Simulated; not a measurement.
# NdCuGa3, PBE +U: a self-consistent calculation at fixed positions

Program: an electronic-structure code (development build), plane waves with its own PAW datasets. The cell matches entry 4344619 of the Crystallography Open Database, at 1.002 times its volume per atom.

## Input

Lengths are in Å, energies in eV and positions fractional. Keys for the starting density, mixing and convergence are left out.

```yaml
crystal:
  lattice:
    - [-2.11074917, 2.11074917, 5.22709818]
    - [2.11074917, -2.11074917, 5.22709818]
    - [2.11074917, 2.11074917, -5.22709818]
  atoms:
    - { symbol: Nd, position: [0.5691, 0.5691, 0.0], spin: 3.0 }
    - { symbol: Cu, position: [0.1845, 0.1845, 0.0], spin: 1.0 }
    - { symbol: Ga, position: [0.9572, 0.9572, 0.0] }
    - { symbol: Ga, position: [0.8195, 0.3195, 0.5] }
    - { symbol: Ga, position: [0.3195, 0.8195, 0.5] }
kpoints:
  mp_grid: { grid: [5, 5, 6], shift: [0.5, 0.5, 0.5] }
magnetization:
  spin_polarized: true
scf:
  occupations: { method: fermi_dirac, width: 0.1008 }
hamiltonian:
  pseudopotentials: { kind: paw }
  xc: pbe
  hubbard:
    projectors: all-electron-ortho-atomic
    sites:
      - { species: Cu, l: d, u_eff: 2.89 }
      - { species: Nd, l: f, u_eff: 3.84 }
basis:
  ecutwfc: 420
```

## Result

- Free energy: -25306.6984 eV per cell, -5061.3397 eV per atom (its zero depends on the PAW datasets)
- Energy extrapolated to zero smearing: -25306.6661 eV per cell
- Valence electrons: 72
- k-points at the start of the run: 45
- Spin: collinear
- Total spin moment of the cell: about 3.2 μB

Electrons near each atom are the smooth valence density's integral over a sphere (radii in Å: Nd 1.40, Cu 1.40, Ga 1.40). The spheres may overlap, only waves up to 11 Å⁻¹ are summed, and the values aren't ionic charges. The spin moments are the program's own, from other spheres that don't overlap.

| Atom | Electrons | Spin moment, μB |
|---|---|---|
| Nd 1 | 11.41 | 3.09 |
| Cu 2 | 18.81 | 0.00 |
| Ga 3 | 12.39 | -0.01 |
| Ga 4 | 12.18 | 0.00 |
| Ga 5 | 12.18 | 0.00 |

Long-wave Fourier components of the smooth valence density, as the integral over the cell of the density times exp(-iG·r), in electrons:

| h k l | d, Å | Re | Im |
|---|---|---|---|
| 1 1 -1 | 5.227 | -9.77 | 2.42 |
| 0 1 0 | 3.914 | 8.65 | -8.46 |
| 0 1 -1 | 3.914 | 8.65 | -8.46 |
| 1 0 0 | 3.914 | 8.65 | -8.46 |
| 1 0 -1 | 3.914 | 8.65 | -8.46 |
| 0 0 1 | 2.985 | 11.8 | 0.00 |
| 1 -1 0 | 2.985 | 11.8 | 0.00 |
| 1 2 -2 | 2.687 | -8.61 | 16.1 |
| 1 2 -1 | 2.687 | -8.62 | 16.1 |
| 2 1 -2 | 2.687 | -8.61 | 16.1 |
| 2 1 -1 | 2.687 | -8.62 | 16.1 |
| 2 2 -2 | 2.614 | -0.85 | -0.74 |
| 0 2 -1 | 2.592 | 12.0 | -22.4 |
| 1 1 0 | 2.592 | 12.0 | -22.4 |

This state isn't known to be the ground state. An open f shell has many self-consistent states, and a run often ends in a higher one.
